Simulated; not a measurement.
# LuCuGa3, PBE0: a self-consistent calculation at fixed positions

Program: an electronic-structure code (development build), plane waves with its own PAW datasets. The cell is a known structure type with other elements put in, then strained and with its atoms displaced. It was generated, and needn't be a real material.

## Input

Lengths are in Å, energies in eV and positions fractional. Keys for the starting density, mixing and convergence are left out.

```yaml
crystal:
  lattice:
    - [0.092839, 4.008727, 0.026752]
    - [3.913684, 0.092839, 0.095551]
    - [1.881556, 2.016709, -5.108037]
  atoms:
    - { symbol: Lu, position: [0.139378, 0.148505, 0.705924], spin: 0.0 }
    - { symbol: Cu, position: [0.525586, 0.53684, 0.949914], spin: 1.0 }
    - { symbol: Ga, position: [0.913057, 0.417036, 0.186521], spin: 0.0 }
    - { symbol: Ga, position: [0.422572, 0.88686, 0.190703], spin: 0.0 }
    - { symbol: Ga, position: [0.782023, 0.734501, 0.492494], spin: 0.0 }
kpoints:
  mp_grid: { grid: [3, 3, 2], shift: [0, 0, 0] }
magnetization:
  spin_polarized: true
scf:
  occupations: { method: fermi_dirac }
hamiltonian:
  pseudopotentials: { kind: paw }
  xc: pbe0
basis:
  ecutwfc: 420
```

## Result

The hybrid ran on the mesh above. Its free energy and density were then corrected to a 5×5×4 mesh, by adding the change that a PBE run showed between the two meshes.

- Free energy: -32706.3388 eV per cell, -6541.2678 eV per atom (its zero depends on the PAW datasets)
- Valence electrons: 83
- k-points at the start of the run: 10
- Spin: collinear
- Total spin moment of the cell: about -0.1 μB

Electrons near each atom are the smooth valence density's integral over a sphere (radii in Å: Lu 1.40, Cu 1.40, Ga 1.40). The spheres may overlap, only waves up to 11 Å⁻¹ are summed, and the values aren't ionic charges. The spin moments are the program's own, from other spheres that don't overlap.

| Atom | Electrons | Spin moment, μB |
|---|---|---|
| Lu 1 | 22.81 | -0.02 |
| Cu 2 | 19.12 | 0.00 |
| Ga 3 | 12.35 | -0.01 |
| Ga 4 | 12.40 | 0.00 |
| Ga 5 | 12.42 | -0.01 |

Long-wave Fourier components of the smooth valence density, as its integral over the cell times exp(-iG·r), in electrons:

| h k l | d, Å | Re | Im |
|---|---|---|---|
| 0 0 1 | 5.164 | 7.73 | 4.62 |
| 1 0 0 | 3.749 | -1.71 | -1.69 |
| 1 0 1 | 3.720 | -5.99 | 4.02 |
| 0 1 0 | 3.713 | -6.21 | -0.06 |
| 0 1 1 | 3.598 | -1.89 | 5.10 |
| 1 1 1 | 2.864 | 22.0 | -0.03 |
| 1 -1 0 | 2.734 | 21.2 | 1.09 |
| 0 1 -1 | 2.646 | -27.9 | -7.35 |
| 1 0 -1 | 2.626 | -28.9 | -8.37 |
| 1 0 2 | 2.596 | -25.1 | 6.86 |
| 0 0 2 | 2.582 | -5.90 | -11.0 |
| 1 1 0 | 2.552 | -6.45 | -34.2 |
| 0 1 2 | 2.524 | -27.0 | 8.38 |
| 1 1 2 | 2.460 | -5.19 | 32.6 |

This state isn't known to be the ground state.
